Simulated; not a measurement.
# Ti4Ga6Si6, r2SCAN: a self-consistent calculation at fixed positions

Program: an electronic-structure code (development build), plane waves with its own PAW datasets. The cell is a known structure type with other elements put in, then strained and with its atoms displaced. It was generated, and needn't be a real material.

## Input

Lengths are in Å, energies in eV and positions fractional. Keys for the starting density, mixing and convergence are left out.

```yaml
crystal:
  lattice:
    - [7.754267, 0.00124, 0.011129]
    - [-3.87606, 6.619256, -0.02433]
    - [0.007741, -0.01507, 5.360068]
  atoms:
    - { symbol: Ti, position: [0.303279, 0.638557, 0.990458] }
    - { symbol: Ti, position: [0.677948, 0.330676, 0.487455] }
    - { symbol: Ti, position: [0.691636, 0.365765, 0.987866] }
    - { symbol: Ti, position: [0.340807, 0.672697, 0.520534] }
    - { symbol: Ga, position: [0.207462, 0.996603, 0.248948] }
    - { symbol: Ga, position: [0.229681, 0.249801, 0.781996] }
    - { symbol: Ga, position: [0.988902, 0.248962, 0.26054] }
    - { symbol: Ga, position: [0.769111, 0.020656, 0.786114] }
    - { symbol: Ga, position: [0.791635, 0.772587, 0.252638] }
    - { symbol: Ga, position: [0.989145, 0.757619, 0.760015] }
    - { symbol: Si, position: [0.631564, 0.01237, 0.223488] }
    - { symbol: Si, position: [0.580813, 0.595811, 0.745539] }
    - { symbol: Si, position: [0.01144, 0.623202, 0.250497] }
    - { symbol: Si, position: [0.369757, 0.975019, 0.764518] }
    - { symbol: Si, position: [0.372401, 0.384359, 0.264828] }
    - { symbol: Si, position: [0.015708, 0.391685, 0.763644] }
kpoints:
  mp_grid: { grid: [3, 3, 4], shift: [0.0, 0.0, 0.5] }
magnetization:
  spin_polarized: false
scf:
  occupations: { method: gaussian, width: 0.0362 }
  lower_state_search: "off"
hamiltonian:
  pseudopotentials: { kind: paw }
  xc: r2scan
basis:
  ecutwfc: 500
```

## Result

- Free energy: -36592.3877 eV per cell, -2287.0242 eV per atom (its zero depends on the PAW datasets)
- Energy extrapolated to zero smearing: -36592.3837 eV per cell
- Valence electrons: 150
- k-points at the start of the run: 18
- Spin: not polarised

Electrons near each atom are the smooth valence density's integral over a sphere (radii in Å: Ti 1.40, Ga 1.40, Si 1.40). The spheres may overlap, only waves up to 11 Å⁻¹ are summed, and the values aren't ionic charges.

| Atom | Electrons |
|---|---|
| Ti 1 | 11.11 |
| Ti 2 | 10.84 |
| Ti 3 | 10.91 |
| Ti 4 | 11.00 |
| Ga 5 | 11.96 |
| Ga 6 | 12.01 |
| Ga 7 | 12.06 |
| Ga 8 | 11.97 |
| Ga 9 | 11.93 |
| Ga 10 | 11.97 |
| Si 11 | 3.34 |
| Si 12 | 3.35 |
| Si 13 | 3.48 |
| Si 14 | 3.27 |
| Si 15 | 3.31 |
| Si 16 | 3.59 |

Long-wave Fourier components of the smooth valence density, as its integral over the cell times exp(-iG·r), in electrons:

| h k l | d, Å | Re | Im |
|---|---|---|---|
| 1 0 0 | 6.692 | 12.2 | 0.91 |
| 1 -1 0 | 6.690 | 2.13 | 1.69 |
| 0 1 0 | 6.620 | -1.48 | -0.93 |
| 0 0 1 | 5.360 | 5.36 | 1.43 |
| 1 -1 1 | 4.194 | -1.73 | -0.97 |
| 1 0 -1 | 4.184 | 0.85 | 3.68 |
| 1 0 1 | 4.183 | 5.29 | -4.55 |
| 0 1 -1 | 4.177 | 0.34 | 1.59 |
| 1 -1 -1 | 4.172 | 5.84 | 2.57 |
| 0 1 1 | 4.154 | -0.83 | -3.82 |
| 2 -1 0 | 3.877 | 16.8 | -5.66 |
| 1 1 0 | 3.836 | 16.0 | 2.17 |
| 1 -2 0 | 3.835 | 8.20 | -1.90 |
| 2 0 0 | 3.346 | -33.3 | 2.75 |

This state isn't known to be the ground state.
